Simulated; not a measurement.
# KRh2P2, PBE: a self-consistent calculation at fixed positions

Program: an electronic-structure code (development build), plane waves with its own PAW datasets. The cell is a slab in vacuum. It was generated, and needn't be a real material.

## Input

Lengths are in Å, energies in eV and positions fractional. Keys for the starting density, mixing and convergence are left out.

```yaml
crystal:
  lattice:
    - [4.030884, 0.0, 0.0]
    - [2.080203, 6.938828, 0.0]
    - [0.0, 0.0, 10.926211]
  atoms:
    - { symbol: K, position: [0.992691, 0.985268, 0.050563] }
    - { symbol: Rh, position: [0.162971, 0.616561, 0.311502] }
    - { symbol: Rh, position: [0.725744, 0.543468, 0.138325] }
    - { symbol: P, position: [0.288727, 0.354994, 0.168469] }
    - { symbol: P, position: [0.545578, 0.841026, 0.281476] }
kpoints:
  mp_grid: { grid: [5, 3, 1], shift: [0.0, 0.0, 0.0] }
magnetization:
  spin_polarized: false
scf:
  occupations: { method: fermi_dirac }
  lower_state_search: "off"
hamiltonian:
  pseudopotentials: { kind: paw }
  xc: pbe
basis:
  ecutwfc: 420
```

## Result

- Free energy: -15853.6541 eV per cell, -3170.7308 eV per atom (its zero depends on the PAW datasets)
- Energy extrapolated to zero smearing: -15853.5588 eV per cell
- Valence electrons: 53
- k-points at the start of the run: 8
- Spin: not polarised

Electrons near each atom are the smooth valence density's integral over a sphere (radii in Å: K 1.40, Rh 1.40, P 1.39). The spheres may overlap, only waves up to 11 Å⁻¹ are summed, and the values aren't ionic charges.

| Atom | Electrons |
|---|---|
| K 1 | 7.81 |
| Rh 2 | 16.02 |
| Rh 3 | 16.11 |
| P 4 | 4.47 |
| P 5 | 4.19 |

Long-wave Fourier components of the smooth valence density, as its integral over the cell times exp(-iG·r), in electrons:

| h k l | d, Å | Re | Im |
|---|---|---|---|
| 0 0 1 | 10.926 | 13.7 | -39.0 |
| 0 1 0 | 6.939 | -19.1 | 15.4 |
| 0 1 1 | 5.857 | 13.2 | 16.2 |
| 0 1 -1 | 5.857 | -12.9 | -21.4 |
| 0 0 2 | 5.463 | -12.4 | -10.4 |
| 0 1 2 | 4.292 | 8.59 | -3.56 |
| 0 1 -2 | 4.292 | 19.1 | -11.7 |
| 1 1 0 | 3.881 | 3.10 | 1.04 |
| 1 0 0 | 3.861 | 7.54 | 0.19 |
| 1 1 1 | 3.657 | 5.50 | -9.91 |
| 1 1 -1 | 3.657 | 1.09 | -10.7 |
| 0 0 3 | 3.642 | 2.89 | -3.97 |
| 1 0 1 | 3.640 | 0.44 | 7.13 |
| 1 0 -1 | 3.640 | 3.89 | 14.1 |

This state isn't known to be the ground state.
